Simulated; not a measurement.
# As4Lu5Pd4, r2SCAN: a self-consistent calculation at fixed positions

Program: an electronic-structure code (development build), plane waves with its own PAW datasets. The cell is a known structure type with other elements put in, at an estimated volume. It was generated, and needn't be a real material.

## Input

Lengths are in Å, energies in eV and positions fractional. Keys for the starting density, mixing and convergence are left out.

```yaml
crystal:
  lattice:
    - [0.0, 0.0, 3.967542]
    - [5.472135, -5.472135, 1.983771]
    - [5.472135, 5.472135, -1.983771]
  atoms:
    - { symbol: As, position: [0.24482, 0.82177, 0.31141] }
    - { symbol: As, position: [0.06659, 0.68859, 0.82177] }
    - { symbol: As, position: [0.75518, 0.17823, 0.68859] }
    - { symbol: As, position: [0.93341, 0.31141, 0.17823] }
    - { symbol: Lu, position: [0.38055, 0.92917, 0.69027] }
    - { symbol: Lu, position: [0.30972, 0.30973, 0.92917] }
    - { symbol: Lu, position: [0.61945, 0.07083, 0.30973] }
    - { symbol: Lu, position: [0.69028, 0.69027, 0.07083] }
    - { symbol: Pd, position: [0.11028, 0.29519, 0.51575] }
    - { symbol: Pd, position: [0.40547, 0.48425, 0.29519] }
    - { symbol: Pd, position: [0.88972, 0.70481, 0.48425] }
    - { symbol: Pd, position: [0.59453, 0.51575, 0.70481] }
    - { symbol: Lu, position: [0.0, 0.0, 0.0] }
kpoints:
  mp_grid: { grid: [5, 3, 3], shift: [0.0, 0.0, 0.0] }
magnetization:
  spin_polarized: false
scf:
  occupations: { method: fermi_dirac }
  lower_state_search: "off"
hamiltonian:
  pseudopotentials: { kind: paw }
  xc: r2scan
basis:
  ecutwfc: 500
```

## Result

- Free energy: -121132.8827 eV per cell, -9317.9141 eV per atom (its zero depends on the PAW datasets)
- Energy extrapolated to zero smearing: -121132.7948 eV per cell
- Valence electrons: 257
- k-points at the start of the run: 23
- Spin: not polarised

Electrons near each atom are the smooth valence density's integral over a sphere (radii in Å: As 1.40, Lu 1.40, Pd 1.40). The spheres may overlap, only waves up to 11 Å⁻¹ are summed, and the values aren't ionic charges.

| Atom | Electrons |
|---|---|
| As 1 | 14.48 |
| As 2 | 14.48 |
| As 3 | 14.48 |
| As 4 | 14.48 |
| Lu 5 | 22.97 |
| Lu 6 | 22.97 |
| Lu 7 | 22.97 |
| Lu 8 | 22.97 |
| Pd 9 | 17.41 |
| Pd 10 | 17.41 |
| Pd 11 | 17.41 |
| Pd 12 | 17.41 |
| Lu 13 | 23.21 |

Long-wave Fourier components of the smooth valence density, as its integral over the cell times exp(-iG·r), in electrons:

| h k l | d, Å | Re | Im |
|---|---|---|---|
| 0 0 1 | 7.739 | 7.21 | 0.00 |
| 0 1 0 | 7.739 | 7.21 | 0.00 |
| 0 1 1 | 5.472 | 1.95 | 0.00 |
| 0 1 -1 | 5.472 | 1.95 | 0.00 |
| 0 0 2 | 3.869 | -11.6 | 0.00 |
| 0 2 0 | 3.869 | -11.6 | 0.00 |
| 1 0 0 | 3.730 | -2.96 | 0.00 |
| 1 0 -1 | 3.730 | -2.96 | 0.00 |
| 1 1 0 | 3.730 | -2.96 | 0.00 |
| 1 1 -1 | 3.730 | -2.96 | 0.00 |
| 0 1 2 | 3.461 | 2.81 | 0.00 |
| 0 1 -2 | 3.461 | -5.88 | 0.00 |
| 0 2 1 | 3.461 | -5.88 | 0.00 |
| 0 2 -1 | 3.461 | 2.81 | 0.00 |

This state isn't known to be the ground state.
